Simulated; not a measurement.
# SbCl6Rb2, PBE: a self-consistent calculation at fixed positions

Program: an electronic-structure code (development build), plane waves with its own PAW datasets. The cell is strained, with displaced atoms. It was generated, and needn't be a real material.

## Input

Lengths are in Å, energies in eV and positions fractional. Keys for the starting density, mixing and convergence are left out.

```yaml
crystal:
  lattice:
    - [-0.013624, 4.982587, 4.956043]
    - [5.009034, 0.007647, 4.934772]
    - [5.03988, 4.992162, -0.023199]
  atoms:
    - { symbol: Sb, position: [0.026554, 0.96852, 0.01446] }
    - { symbol: Cl, position: [0.774644, 0.22534, 0.244531] }
    - { symbol: Cl, position: [0.225723, 0.771692, 0.235854] }
    - { symbol: Cl, position: [0.227586, 0.751949, 0.774938] }
    - { symbol: Cl, position: [0.760408, 0.240948, 0.763017] }
    - { symbol: Cl, position: [0.246694, 0.271302, 0.745956] }
    - { symbol: Cl, position: [0.745883, 0.777047, 0.254284] }
    - { symbol: Rb, position: [0.242481, 0.264108, 0.255113] }
    - { symbol: Rb, position: [0.748432, 0.743741, 0.735898] }
kpoints:
  mp_grid: { grid: [3, 3, 3], shift: [0.5, 0.0, 0.5] }
magnetization:
  spin_polarized: false
scf:
  occupations: { method: fermi_dirac, width: 0.0339 }
  lower_state_search: "off"
hamiltonian:
  pseudopotentials: { kind: paw }
  xc: pbe
basis:
  ecutwfc: 420
```

## Result

- Free energy: -19506.3432 eV per cell, -2167.3715 eV per atom (its zero depends on the PAW datasets)
- Energy extrapolated to zero smearing: -19506.3306 eV per cell
- Valence electrons: 75
- k-points at the start of the run: 14
- Spin: not polarised

Electrons near each atom are the smooth valence density's integral over a sphere (radii in Å: Sb 1.40, Cl 1.28, Rb 1.40). The spheres may overlap, only waves up to 11 Å⁻¹ are summed, and the values aren't ionic charges.

| Atom | Electrons |
|---|---|
| Sb 1 | 13.51 |
| Cl 2 | 6.26 |
| Cl 3 | 6.45 |
| Cl 4 | 6.30 |
| Cl 5 | 6.22 |
| Cl 6 | 6.20 |
| Cl 7 | 6.28 |
| Rb 8 | 7.44 |
| Rb 9 | 7.45 |

Long-wave Fourier components of the smooth valence density, as its integral over the cell times exp(-iG·r), in electrons:

| h k l | d, Å | Re | Im |
|---|---|---|---|
| 0 0 1 | 5.787 | 13.4 | -1.05 |
| 1 0 0 | 5.772 | 15.5 | -1.82 |
| 1 1 1 | 5.751 | 15.9 | -0.72 |
| 0 1 0 | 5.739 | 13.6 | 2.13 |
| 0 1 1 | 5.031 | 10.0 | -0.98 |
| 1 0 1 | 4.984 | 9.76 | -4.76 |
| 1 1 0 | 4.957 | 9.86 | 2.48 |
| 1 0 -1 | 3.547 | 11.4 | -1.09 |
| 1 1 2 | 3.547 | 11.1 | -1.58 |
| 1 -1 0 | 3.534 | 10.9 | -1.53 |
| 1 2 1 | 3.515 | 11.4 | 2.90 |
| 0 1 -1 | 3.515 | 10.9 | 5.05 |
| 2 1 1 | 3.514 | 11.1 | -1.18 |
| 0 1 2 | 3.038 | 8.49 | 0.36 |

This state isn't known to be the ground state.
